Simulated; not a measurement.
# V3B4, PBEsol with spin-orbit coupling: a self-consistent calculation at fixed positions

Program: an electronic-structure code (development build), plane waves with its own PAW datasets. The cell is strained, with displaced atoms. It was generated, and needn't be a real material.

## Input

Lengths are in Å, energies in eV and positions fractional. Keys for the starting density, mixing and convergence are left out.

```yaml
crystal:
  lattice:
    - [-0.013727, 3.018696, -0.050525]
    - [2.940726, -0.013377, 0.071464]
    - [1.305035, 1.611839, -6.808676]
  atoms:
    - { symbol: V, position: [0.015516, 0.016517, 0.990534], spin: 2, spin_axis: [0.18336, 0.22646, -0.95661] }
    - { symbol: V, position: [0.320931, 0.787897, 0.379402], spin: 2, spin_axis: [0.18336, 0.22646, -0.95661] }
    - { symbol: V, position: [0.702856, 0.184592, 0.630397], spin: 2, spin_axis: [0.18336, 0.22646, -0.95661] }
    - { symbol: B, position: [0.423306, 0.414774, 0.132385] }
    - { symbol: B, position: [0.60728, 0.542873, 0.863133] }
    - { symbol: B, position: [0.107609, 0.624398, 0.73154] }
    - { symbol: B, position: [0.881374, 0.381877, 0.260128] }
kpoints:
  mp_grid: { grid: [6, 6, 3], shift: [0.5, 0.0, 0.5] }
magnetization:
  noncollinear: true
  spin_orbit: true
scf:
  occupations: { method: fermi_dirac }
hamiltonian:
  pseudopotentials: { kind: paw_fr }
  xc: pbesol
basis:
  ecutwfc: 420
```

## Result

- Free energy: -9271.9574 eV per cell, -1324.5653 eV per atom (its zero depends on the PAW datasets)
- Energy extrapolated to zero smearing: -9271.9070 eV per cell
- Valence electrons: 51
- k-points at the start of the run: 108
- Spin: spinor wavefunctions, with every site's spin moment under 0.01 μB

Electrons near each atom are the smooth valence density's integral over a sphere (radii in Å: V 1.40, B 1.15). The spheres may overlap, only waves up to 11 Å⁻¹ are summed, and the values aren't ionic charges.

| Atom | Electrons |
|---|---|
| V 1 | 12.92 |
| V 2 | 12.76 |
| V 3 | 12.92 |
| B 4 | 3.47 |
| B 5 | 3.61 |
| B 6 | 3.48 |
| B 7 | 3.35 |

Long-wave Fourier components of the smooth valence density, as the integral over the cell of the density times exp(-iG·r), in electrons:

| h k l | d, Å | Re | Im |
|---|---|---|---|
| 0 0 1 | 6.811 | -1.92 | 1.26 |
| 0 0 2 | 3.405 | 5.21 | 0.91 |
| 1 0 1 | 2.966 | 0.49 | 0.74 |
| 1 0 0 | 2.926 | 2.07 | -0.03 |
| 0 1 0 | 2.901 | 8.88 | -0.71 |
| 0 1 1 | 2.845 | 11.3 | -0.34 |
| 1 0 2 | 2.551 | 18.0 | -1.83 |
| 0 1 -1 | 2.522 | -4.82 | -2.89 |
| 1 0 -1 | 2.476 | 18.4 | -1.68 |
| 0 1 2 | 2.415 | -5.14 | -0.29 |
| 0 0 3 | 2.270 | 14.8 | 0.27 |
| 1 -1 0 | 2.114 | -5.84 | 1.55 |
| 1 1 1 | 2.097 | -5.88 | -0.64 |
| 1 0 3 | 2.055 | -4.66 | 2.14 |

This state isn't known to be the ground state.
